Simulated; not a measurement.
# Ba2V2F8, a composed functional: a self-consistent calculation at fixed positions

Program: an electronic-structure code (development build), plane waves with its own PAW datasets. The cell is a known structure type with other elements put in, at an estimated volume. It was generated, and needn't be a real material.

## Input

Lengths are in Å, energies in eV and positions fractional. Keys for the starting density, mixing and convergence are left out.

```yaml
crystal:
  lattice:
    - [4.12491071, 0.0, 0.0]
    - [2.06245535, -7.25283236, 0.0]
    - [0.0, 0.0, -5.81671277]
  atoms:
    - { symbol: Ba, position: [0.85166, 0.29668, 0.4658] }
    - { symbol: Ba, position: [0.14834, 0.70332, 0.9658] }
    - { symbol: V, position: [0.41447, 0.17106, 0.0] }
    - { symbol: V, position: [0.58553, 0.82894, 0.5] }
    - { symbol: F, position: [0.3045, 0.391, 0.1955] }
    - { symbol: F, position: [0.6955, 0.609, 0.6955] }
    - { symbol: F, position: [0.3347, 0.3306, 0.735] }
    - { symbol: F, position: [0.6653, 0.6694, 0.235] }
    - { symbol: F, position: [0.4755, 0.049, 0.3108] }
    - { symbol: F, position: [0.5245, 0.951, 0.8108] }
    - { symbol: F, position: [0.9211, 0.1578, 0.0092] }
    - { symbol: F, position: [0.0789, 0.8422, 0.5092] }
kpoints:
  mp_grid: { grid: [5, 3, 3], shift: [0.5, 0.0, 0.5] }
magnetization:
  spin_polarized: false
scf:
  occupations: { method: cold, width: 0.0623 }
  lower_state_search: "off"
hamiltonian:
  pseudopotentials: { kind: paw }
  xc: { exchange: slater, correlation: lda }
basis:
  ecutwfc: 420
```

## Result

- Free energy: -23642.8532 eV per cell, -1970.2378 eV per atom (its zero depends on the PAW datasets)
- Energy extrapolated to zero smearing: -23642.8505 eV per cell
- Valence electrons: 102
- k-points at the start of the run: 16
- Spin: not polarised

Electrons near each atom are the smooth valence density's integral over a sphere (radii in Å: Ba 1.40, V 1.40, F 0.96). The spheres may overlap, only waves up to 11 Å⁻¹ are summed, and the values aren't ionic charges.

| Atom | Electrons |
|---|---|
| Ba 1 | 7.35 |
| Ba 2 | 7.35 |
| V 3 | 12.91 |
| V 4 | 12.91 |
| F 5 | 6.73 |
| F 6 | 6.73 |
| F 7 | 6.73 |
| F 8 | 6.73 |
| F 9 | 6.74 |
| F 10 | 6.74 |
| F 11 | 6.69 |
| F 12 | 6.69 |

Long-wave Fourier components of the smooth valence density, as its integral over the cell times exp(-iG·r), in electrons:

| h k l | d, Å | Re | Im |
|---|---|---|---|
| 0 1 0 | 7.253 | 9.85 | 0.00 |
| 0 1 1 | 4.538 | -3.13 | -18.0 |
| 0 1 -1 | 4.538 | 3.13 | -18.0 |
| 1 0 0 | 3.968 | -22.4 | 0.00 |
| 1 1 0 | 3.968 | -22.4 | 0.00 |
| 0 2 0 | 3.626 | -17.0 | 0.00 |
| 1 0 1 | 3.278 | -0.28 | -12.0 |
| 1 0 -1 | 3.278 | 0.28 | -12.0 |
| 1 1 1 | 3.278 | 0.28 | 12.0 |
| 1 1 -1 | 3.278 | -0.28 | 12.0 |
| 1 2 0 | 3.138 | 5.46 | 0.00 |
| 1 -1 0 | 3.138 | 5.46 | 0.00 |
| 0 2 1 | 3.077 | -4.84 | -23.2 |
| 0 2 -1 | 3.077 | 4.84 | -23.2 |

This state isn't known to be the ground state.
